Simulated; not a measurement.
# CaMg2Bi2, a composed functional: a self-consistent calculation at fixed positions

Program: an electronic-structure code (development build), plane waves with its own PAW datasets. The cell matches entry 4326718 of the Crystallography Open Database, at 1.041 times its volume per atom.

## Input

Lengths are in Å, energies in eV and positions fractional. Keys for the starting density, mixing and convergence are left out.

```yaml
crystal:
  lattice:
    - [4.787946, 0.0, 0.0]
    - [-2.393973, 4.146485, 0.0]
    - [0.0, 0.0, 7.755427]
  atoms:
    - { symbol: Ca, position: [0.0, 0.0, 0.0] }
    - { symbol: Mg, position: [0.3333, 0.6667, 0.6301] }
    - { symbol: Mg, position: [0.6667, 0.3333, 0.3699] }
    - { symbol: Bi, position: [0.3333, 0.6667, 0.2413] }
    - { symbol: Bi, position: [0.6667, 0.3333, 0.7587] }
kpoints:
  mp_grid: { grid: [4, 4, 3], shift: [0.0, 0.0, 0.5] }
magnetization:
  spin_polarized: false
scf:
  occupations: { method: fermi_dirac, width: 0.0189 }
  lower_state_search: "off"
hamiltonian:
  pseudopotentials: { kind: paw }
  xc: { exchange: r2scan, correlation: pbesol }
basis:
  ecutwfc: 500
```

## Result

- Free energy: -30537.1633 eV per cell, -6107.4327 eV per atom (its zero depends on the PAW datasets)
- Energy extrapolated to zero smearing: -30537.1633 eV per cell
- Valence electrons: 60
- k-points at the start of the run: 17
- Spin: not polarised

Electrons near each atom are the smooth valence density's integral over a sphere (radii in Å: Ca 1.40, Mg 1.40, Bi 1.40). The spheres may overlap, only waves up to 11 Å⁻¹ are summed, and the values aren't ionic charges.

| Atom | Electrons |
|---|---|
| Ca 1 | 8.31 |
| Mg 2 | 8.79 |
| Mg 3 | 8.79 |
| Bi 4 | 13.07 |
| Bi 5 | 13.07 |

Long-wave Fourier components of the smooth valence density, as its integral over the cell times exp(-iG·r), in electrons:

| h k l | d, Å | Re | Im |
|---|---|---|---|
| 0 0 1 | 7.755 | -2.36 | 0.00 |
| 1 0 0 | 4.146 | -11.7 | 0.00 |
| 0 1 0 | 4.146 | -11.7 | 0.00 |
| 1 -1 0 | 4.146 | -11.7 | 0.00 |
| 0 0 2 | 3.878 | -14.4 | 0.00 |
| 1 0 1 | 3.657 | 4.04 | 0.00 |
| 1 0 -1 | 3.657 | 18.2 | 0.00 |
| 0 1 1 | 3.657 | 18.2 | 0.00 |
| 0 1 -1 | 3.657 | 4.04 | 0.00 |
| 1 -1 1 | 3.657 | 18.2 | 0.00 |
| 1 -1 -1 | 3.657 | 4.04 | 0.00 |
| 0 1 2 | 2.832 | 26.3 | 0.00 |
| 0 1 -2 | 2.832 | -0.17 | 0.00 |
| 1 0 2 | 2.832 | -0.17 | 0.00 |

This state isn't known to be the ground state.
